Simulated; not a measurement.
# V2H2, a composed functional: a self-consistent calculation at fixed positions

Program: an electronic-structure code (development build), plane waves with its own PAW datasets. The cell is a known structure type with other elements put in, at an estimated volume. It was generated, and needn't be a real material.

## Input

Lengths are in Å, energies in eV and positions fractional. Keys for the starting density, mixing and convergence are left out.

```yaml
crystal:
  lattice:
    - [2.911437, 0.0, 0.0]
    - [1.455719, -4.242538, 0.0]
    - [0.0, 0.0, -3.452369]
  atoms:
    - { symbol: V, position: [0.138, 0.724, 0.75] }
    - { symbol: V, position: [0.862, 0.276, 0.25] }
    - { symbol: H, position: [0.4111, 0.1778, 0.75] }
    - { symbol: H, position: [0.5889, 0.8222, 0.25] }
kpoints:
  mp_grid: { grid: [6, 4, 5], shift: [0.0, 0.0, 0.0] }
magnetization:
  spin_polarized: false
scf:
  occupations: { method: fermi_dirac }
  lower_state_search: "off"
hamiltonian:
  pseudopotentials: { kind: paw }
  xc: { exchange: r2scan, correlation: pbe }
basis:
  ecutwfc: 500
```

## Result

- Free energy: -5863.3958 eV per cell, -1465.8490 eV per atom (its zero depends on the PAW datasets)
- Energy extrapolated to zero smearing: -5863.3433 eV per cell
- Valence electrons: 28
- k-points at the start of the run: 42
- Spin: not polarised

Electrons near each atom are the smooth valence density's integral over a sphere (radii in Å: V 1.40, H 0.66). The spheres may overlap, only waves up to 11 Å⁻¹ are summed, and the values aren't ionic charges.

| Atom | Electrons |
|---|---|
| V 1 | 11.86 |
| V 2 | 11.86 |
| H 3 | 0.58 |
| H 4 | 0.58 |

Long-wave Fourier components of the smooth valence density, as its integral over the cell times exp(-iG·r), in electrons:

| h k l | d, Å | Re | Im |
|---|---|---|---|
| 0 1 0 | 4.242 | -2.69 | 0.00 |
| 1 0 0 | 2.754 | 9.06 | 0.00 |
| 1 1 0 | 2.754 | 9.06 | 0.00 |
| 0 1 1 | 2.678 | -13.9 | 0.00 |
| 0 1 -1 | 2.678 | 13.9 | 0.00 |
| 1 0 1 | 2.153 | 9.82 | 0.00 |
| 1 0 -1 | 2.153 | -9.82 | 0.00 |
| 1 1 1 | 2.153 | -9.82 | 0.00 |
| 1 1 -1 | 2.153 | 9.82 | 0.00 |
| 0 2 0 | 2.121 | -11.9 | 0.00 |
| 1 -1 0 | 2.029 | -9.71 | 0.00 |
| 1 2 0 | 2.029 | -9.71 | 0.00 |
| 0 2 1 | 1.807 | 3.84 | 0.00 |
| 0 2 -1 | 1.807 | -3.84 | 0.00 |

This state isn't known to be the ground state.
